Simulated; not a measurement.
# Si4Co2Tb2, a composed functional: a self-consistent calculation at fixed positions

Program: an electronic-structure code (development build), plane waves with its own PAW datasets. The cell matches entry 1534004 of the Crystallography Open Database, at 1.017 times its volume per atom.

## Input

Lengths are in Å, energies in eV and positions fractional. Keys for the starting density, mixing and convergence are left out.

```yaml
crystal:
  lattice:
    - [2.02613985, 8.19005055, 0.0]
    - [2.02613985, -8.19005055, 0.0]
    - [0.0, 0.0, -3.98992147]
  atoms:
    - { symbol: Si, position: [0.7502, 0.2498, 0.75] }
    - { symbol: Si, position: [0.2498, 0.7502, 0.25] }
    - { symbol: Co, position: [0.3246, 0.6754, 0.75] }
    - { symbol: Co, position: [0.6754, 0.3246, 0.25] }
    - { symbol: Tb, position: [0.1054, 0.8946, 0.75] }
    - { symbol: Tb, position: [0.8946, 0.1054, 0.25] }
    - { symbol: Si, position: [0.4478, 0.5522, 0.75] }
    - { symbol: Si, position: [0.5522, 0.4478, 0.25] }
kpoints:
  mp_grid: { grid: [5, 5, 5], shift: [0.5, 0.5, 0.5] }
magnetization:
  spin_polarized: false
scf:
  occupations: { method: fermi_dirac }
  lower_state_search: "off"
hamiltonian:
  pseudopotentials: { kind: paw }
  xc: { exchange: b88, correlation: lyp }
basis:
  ecutwfc: 420
```

## Result

- Free energy: -32751.2370 eV per cell, -4093.9046 eV per atom (its zero depends on the PAW datasets)
- Energy extrapolated to zero smearing: -32750.6069 eV per cell
- Valence electrons: 88
- k-points at the start of the run: 27
- Spin: not polarised

Electrons near each atom are the smooth valence density's integral over a sphere (radii in Å: Si 1.40, Co 1.39, Tb 1.40). The spheres may overlap, only waves up to 11 Å⁻¹ are summed, and the values aren't ionic charges.

| Atom | Electrons |
|---|---|
| Si 1 | 3.63 |
| Si 2 | 3.63 |
| Co 3 | 17.40 |
| Co 4 | 17.40 |
| Tb 5 | 16.95 |
| Tb 6 | 16.95 |
| Si 7 | 3.78 |
| Si 8 | 3.78 |

Long-wave Fourier components of the smooth valence density, as its integral over the cell times exp(-iG·r), in electrons:

| h k l | d, Å | Re | Im |
|---|---|---|---|
| 1 -1 0 | 8.190 | -12.1 | 0.00 |
| 2 -2 0 | 4.095 | -28.6 | 0.00 |
| 0 1 0 | 3.934 | 5.34 | 0.00 |
| 1 0 0 | 3.934 | 5.34 | 0.00 |
| 1 -1 1 | 3.587 | 1.19 | 0.00 |
| 1 -1 -1 | 3.587 | -1.19 | 0.00 |
| 1 -2 0 | 3.254 | 14.6 | 0.00 |
| 2 -1 0 | 3.254 | 14.6 | 0.00 |
| 2 -2 1 | 2.858 | 32.3 | 0.00 |
| 2 -2 -1 | 2.858 | -32.3 | 0.00 |
| 0 1 1 | 2.801 | -34.1 | 0.00 |
| 0 1 -1 | 2.801 | 34.1 | 0.00 |
| 1 0 1 | 2.801 | 34.1 | 0.00 |
| 1 0 -1 | 2.801 | -34.1 | 0.00 |

A later search on this cell and these settings reached a state 7.3 meV per atom lower, so the state above isn't the ground state.
